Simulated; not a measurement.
# Ag, a composed functional: a self-consistent calculation at fixed positions

Program: an electronic-structure code (development build), plane waves with its own PAW datasets. The system is an isolated atom, molecule or cluster in a periodic box.

## Input

Lengths are in Å, energies in eV and positions fractional. Keys for the starting density, mixing and convergence are left out.

```yaml
crystal:
  lattice:
    - [8.859911, 0.0, 0.0]
    - [0.0, 8.44968, 0.0]
    - [0.0, 0.0, 8.637768]
  atoms:
    - { symbol: Ag, position: [0.5, 0.5, 0.5], spin: 1.0 }
kpoints:
  mp_grid: { grid: [1, 1, 1], shift: [0, 0, 0] }
magnetization:
  spin_polarized: true
scf:
  occupations: { method: fermi_dirac }
hamiltonian:
  pseudopotentials: { kind: paw }
  xc:
    exchange: pbe
    correlation: pbe
    exx: { coeff: 0.312, omega: 0.31 }
basis:
  ecutwfc: 420
```

## Result

- Free energy: -7592.2694 eV per cell, -7592.2694 eV per atom (its zero depends on the PAW datasets)
- Valence electrons: 19
- k-points at the start of the run: 1
- Spin: collinear
- Total spin moment of the cell: about 1.0 μB

Electrons near each atom are the smooth valence density's integral over a sphere (radii in Å: Ag 1.40). The spheres may overlap, only waves up to 11 Å⁻¹ are summed, and the values aren't ionic charges. The spin moments are the program's own, from other spheres that don't overlap.

| Atom | Electrons | Spin moment, μB |
|---|---|---|
| Ag 1 | 17.82 | 0.98 |

Long-wave Fourier components of the smooth valence density, as its integral over the cell times exp(-iG·r), in electrons:

| h k l | d, Å | Re | Im |
|---|---|---|---|
| 1 0 0 | 8.860 | -18.0 | 0.00 |
| 0 0 1 | 8.638 | -17.9 | 0.00 |
| 0 1 0 | 8.450 | -17.9 | 0.00 |
| 1 0 1 | 6.185 | 17.1 | 0.00 |
| 1 0 -1 | 6.185 | 17.1 | 0.00 |
| 1 1 0 | 6.115 | 17.0 | 0.00 |
| 1 -1 0 | 6.115 | 17.0 | 0.00 |
| 0 1 1 | 6.040 | 17.0 | 0.00 |
| 0 1 -1 | 6.040 | 17.0 | 0.00 |
| 1 1 1 | 4.991 | -16.2 | 0.00 |
| 1 1 -1 | 4.991 | -16.2 | 0.00 |
| 1 -1 1 | 4.991 | -16.2 | 0.00 |
| 1 -1 -1 | 4.991 | -16.2 | 0.00 |
| 2 0 0 | 4.430 | 15.6 | 0.00 |

This state isn't known to be the ground state.
